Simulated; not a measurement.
# N8, HSE06: a self-consistent calculation at fixed positions

Program: an electronic-structure code (development build), plane waves with its own PAW datasets. The cell is strained, with displaced atoms. It was generated, and needn't be a real material.

## Input

Lengths are in Å, energies in eV and positions fractional. Keys for the starting density, mixing and convergence are left out.

```yaml
crystal:
  lattice:
    - [5.75229334, 0.12332431, -0.03653805]
    - [0.12332431, 5.50692758, 0.07493538]
    - [-0.03653805, 0.07493538, 5.7248751]
  atoms:
    - { symbol: "N", position: [0.06165659, 0.0487831, 0.05966398] }
    - { symbol: "N", position: [0.45317688, 0.94534331, 0.54996115] }
    - { symbol: "N", position: [0.56042513, 0.45060896, 0.94639793] }
    - { symbol: "N", position: [0.94821558, 0.54992427, 0.44699283] }
    - { symbol: "N", position: [0.94660489, 0.95284365, 0.94343723] }
    - { symbol: "N", position: [0.55622115, 0.05666615, 0.43754736] }
    - { symbol: "N", position: [0.44096019, 0.55771071, 0.05520986] }
    - { symbol: "N", position: [0.05347831, 0.43898817, 0.54972631] }
kpoints:
  mp_grid: { grid: [2, 2, 2], shift: [0, 0, 0] }
magnetization:
  spin_polarized: false
scf:
  occupations: { method: fermi_dirac }
hamiltonian:
  pseudopotentials: { kind: paw }
  xc: hse06
total_charge: -1
basis:
  ecutwfc: 420
```

## Result

The hybrid ran on the mesh above. Its free energy and density were then corrected to a 3×3×3 mesh, by adding the change that a PBE run showed between the two meshes.

- Free energy: -3067.4688 eV per cell, -383.4336 eV per atom (its zero depends on the PAW datasets)
- Valence electrons: 41
- k-points at the start of the run: 8
- Spin: not polarised

Electrons near each atom are the smooth valence density's integral over a sphere (radii in Å: N 1.02). The spheres may overlap, only waves up to 11 Å⁻¹ are summed, and the values aren't ionic charges.

| Atom | Electrons |
|---|---|
| N 1 | 5.61 |
| N 2 | 5.67 |
| N 3 | 5.60 |
| N 4 | 5.92 |
| N 5 | 5.61 |
| N 6 | 5.67 |
| N 7 | 5.60 |
| N 8 | 5.92 |

Long-wave Fourier components of the smooth valence density, as its integral over the cell times exp(-iG·r), in electrons:

| h k l | d, Å | Re | Im |
|---|---|---|---|
| 1 0 0 | 5.748 | -0.04 | 0.02 |
| 0 0 1 | 5.723 | 0.02 | -0.54 |
| 0 1 0 | 5.502 | 0.17 | -0.16 |
| 1 0 -1 | 4.083 | 0.23 | -0.42 |
| 1 1 0 | 4.065 | 0.09 | -0.45 |
| 1 0 1 | 4.028 | -0.37 | -0.09 |
| 0 1 1 | 4.021 | 0.04 | 0.19 |
| 0 1 -1 | 3.913 | 0.13 | 0.61 |
| 1 -1 0 | 3.890 | -0.14 | 0.38 |
| 1 1 1 | 3.330 | 23.6 | -0.09 |
| 1 1 -1 | 3.298 | 23.2 | -0.44 |
| 1 -1 -1 | 3.260 | 23.0 | -0.73 |
| 1 -1 1 | 3.175 | 22.4 | -0.08 |
| 2 0 0 | 2.874 | 19.1 | -0.63 |

This state isn't known to be the ground state.
